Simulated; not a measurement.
# Ti4Cr2B4, r2SCAN: a self-consistent calculation at fixed positions

Program: an electronic-structure code (development build), plane waves with its own PAW datasets. The cell is a known structure type with other elements put in, at an estimated volume. It was generated, and needn't be a real material.

## Input

Lengths are in Å, energies in eV and positions fractional. Keys for the starting density, mixing and convergence are left out.

```yaml
crystal:
  lattice:
    - [5.77916, 0.0, 0.0]
    - [0.0, 5.77916, 0.0]
    - [0.0, 0.0, 3.124744]
  atoms:
    - { symbol: Ti, position: [0.18, 0.68, 0.5] }
    - { symbol: Ti, position: [0.32, 0.18, 0.5] }
    - { symbol: Ti, position: [0.82, 0.32, 0.5] }
    - { symbol: Ti, position: [0.68, 0.82, 0.5] }
    - { symbol: Cr, position: [0.0, 0.0, 0.0] }
    - { symbol: Cr, position: [0.5, 0.5, 0.0] }
    - { symbol: B, position: [0.389, 0.889, 0.0] }
    - { symbol: B, position: [0.111, 0.389, 0.0] }
    - { symbol: B, position: [0.611, 0.111, 0.0] }
    - { symbol: B, position: [0.889, 0.611, 0.0] }
kpoints:
  mp_grid: { grid: [3, 3, 6], shift: [0.5, 0.5, 0.5] }
magnetization:
  spin_polarized: false
scf:
  occupations: { method: fermi_dirac }
  lower_state_search: "off"
hamiltonian:
  pseudopotentials: { kind: paw }
  xc: r2scan
basis:
  ecutwfc: 500
```

## Result

- Free energy: -17415.7129 eV per cell, -1741.5713 eV per atom (its zero depends on the PAW datasets)
- Energy extrapolated to zero smearing: -17415.6151 eV per cell
- Valence electrons: 88
- k-points at the start of the run: 9
- Spin: not polarised

Electrons near each atom are the smooth valence density's integral over a sphere (radii in Å: Ti 1.40, Cr 1.40, B 1.15). The spheres may overlap, only waves up to 11 Å⁻¹ are summed, and the values aren't ionic charges.

| Atom | Electrons |
|---|---|
| Ti 1 | 11.43 |
| Ti 2 | 11.43 |
| Ti 3 | 11.43 |
| Ti 4 | 11.43 |
| Cr 5 | 13.84 |
| Cr 6 | 13.84 |
| B 7 | 3.16 |
| B 8 | 3.16 |
| B 9 | 3.16 |
| B 10 | 3.16 |

Long-wave Fourier components of the smooth valence density, as its integral over the cell times exp(-iG·r), in electrons:

| h k l | d, Å | Re | Im |
|---|---|---|---|
| 1 1 0 | 4.087 | 11.0 | 0.00 |
| 1 -1 0 | 4.087 | 11.0 | 0.00 |
| 0 0 1 | 3.125 | -4.86 | 0.00 |
| 0 2 0 | 2.890 | 1.16 | 0.00 |
| 2 0 0 | 2.890 | 1.16 | 0.00 |
| 1 2 0 | 2.584 | -15.0 | 0.00 |
| 1 -2 0 | 2.584 | 15.0 | 0.00 |
| 2 1 0 | 2.584 | 15.0 | 0.00 |
| 2 -1 0 | 2.584 | -15.0 | 0.00 |
| 1 1 1 | 2.482 | 18.3 | 0.00 |
| 1 1 -1 | 2.482 | 18.3 | 0.00 |
| 1 -1 1 | 2.482 | 18.3 | 0.00 |
| 1 -1 -1 | 2.482 | 18.3 | 0.00 |
| 0 2 1 | 2.122 | 27.4 | 0.00 |

This state isn't known to be the ground state.
